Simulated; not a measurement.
# I6PdRb2, PBE +U: a self-consistent calculation at fixed positions

Program: an electronic-structure code (development build), plane waves with its own PAW datasets. The cell is strained, with displaced atoms. It was generated, and needn't be a real material.

## Input

Lengths are in Å, energies in eV and positions fractional. Keys for the starting density, mixing and convergence are left out.

```yaml
crystal:
  lattice:
    - [0.037517, 5.801703, 5.706999]
    - [5.805643, -0.067609, 5.812125]
    - [5.636606, 5.737793, 0.101428]
  atoms:
    - { symbol: I, position: [0.782322, 0.235398, 0.24309] }
    - { symbol: I, position: [0.250604, 0.774743, 0.23775] }
    - { symbol: I, position: [0.23952, 0.748846, 0.779484] }
    - { symbol: I, position: [0.782725, 0.237619, 0.748332] }
    - { symbol: I, position: [0.208885, 0.264328, 0.757107] }
    - { symbol: I, position: [0.788993, 0.745693, 0.246167] }
    - { symbol: Pd, position: [0.010099, 0.989011, 0.990578] }
    - { symbol: Rb, position: [0.245506, 0.267446, 0.260343] }
    - { symbol: Rb, position: [0.738817, 0.733146, 0.762482] }
kpoints:
  mp_grid: { grid: [3, 3, 3], shift: [0.5, 0.0, 0.5] }
magnetization:
  spin_polarized: false
scf:
  occupations: { method: gaussian, width: 0.24 }
  lower_state_search: "off"
hamiltonian:
  pseudopotentials: { kind: paw }
  xc: pbe
  hubbard:
    projectors: all-electron-ortho-atomic
    sites: [{ species: Pd, l: d, u: 1.9, j: 0.9 }]
basis:
  ecutwfc: 420
```

## Result

- Free energy: -58591.1910 eV per cell, -6510.1323 eV per atom (its zero depends on the PAW datasets)
- Energy extrapolated to zero smearing: -58591.1600 eV per cell
- Valence electrons: 138
- k-points at the start of the run: 14
- Spin: not polarised

Electrons near each atom are the smooth valence density's integral over a sphere (radii in Å: I 1.40, Pd 1.40, Rb 1.40). The spheres may overlap, only waves up to 11 Å⁻¹ are summed, and the values aren't ionic charges.

| Atom | Electrons |
|---|---|
| I 1 | 15.04 |
| I 2 | 15.04 |
| I 3 | 15.09 |
| I 4 | 15.06 |
| I 5 | 15.05 |
| I 6 | 15.07 |
| Pd 7 | 17.25 |
| Rb 8 | 7.43 |
| Rb 9 | 7.43 |

Eigenvalues of the Hubbard occupation matrices (for one spin):

- Pd 7 4d: 0.76 0.78 0.99 0.99 1.00

Long-wave Fourier components of the smooth valence density, as its integral over the cell times exp(-iG·r), in electrons:

| h k l | d, Å | Re | Im |
|---|---|---|---|
| 0 1 0 | 6.757 | 17.7 | 1.09 |
| 1 1 1 | 6.653 | 24.0 | 0.68 |
| 1 0 0 | 6.592 | 30.5 | -1.59 |
| 0 0 1 | 6.495 | 21.7 | 0.70 |
| 1 0 1 | 5.802 | 30.2 | -2.14 |
| 1 1 0 | 5.706 | 31.0 | -4.54 |
| 0 1 1 | 5.699 | 30.8 | 2.59 |
| 1 -1 0 | 4.113 | -0.26 | 4.19 |
| 1 2 1 | 4.107 | -0.62 | 0.85 |
| 0 1 -1 | 4.069 | -0.08 | 6.50 |
| 2 1 1 | 4.068 | 2.13 | 2.13 |
| 1 1 2 | 4.020 | 0.05 | 4.92 |
| 1 0 -1 | 3.961 | 1.12 | -4.43 |
| 1 -1 1 | 3.522 | 3.33 | -1.31 |

This state isn't known to be the ground state.
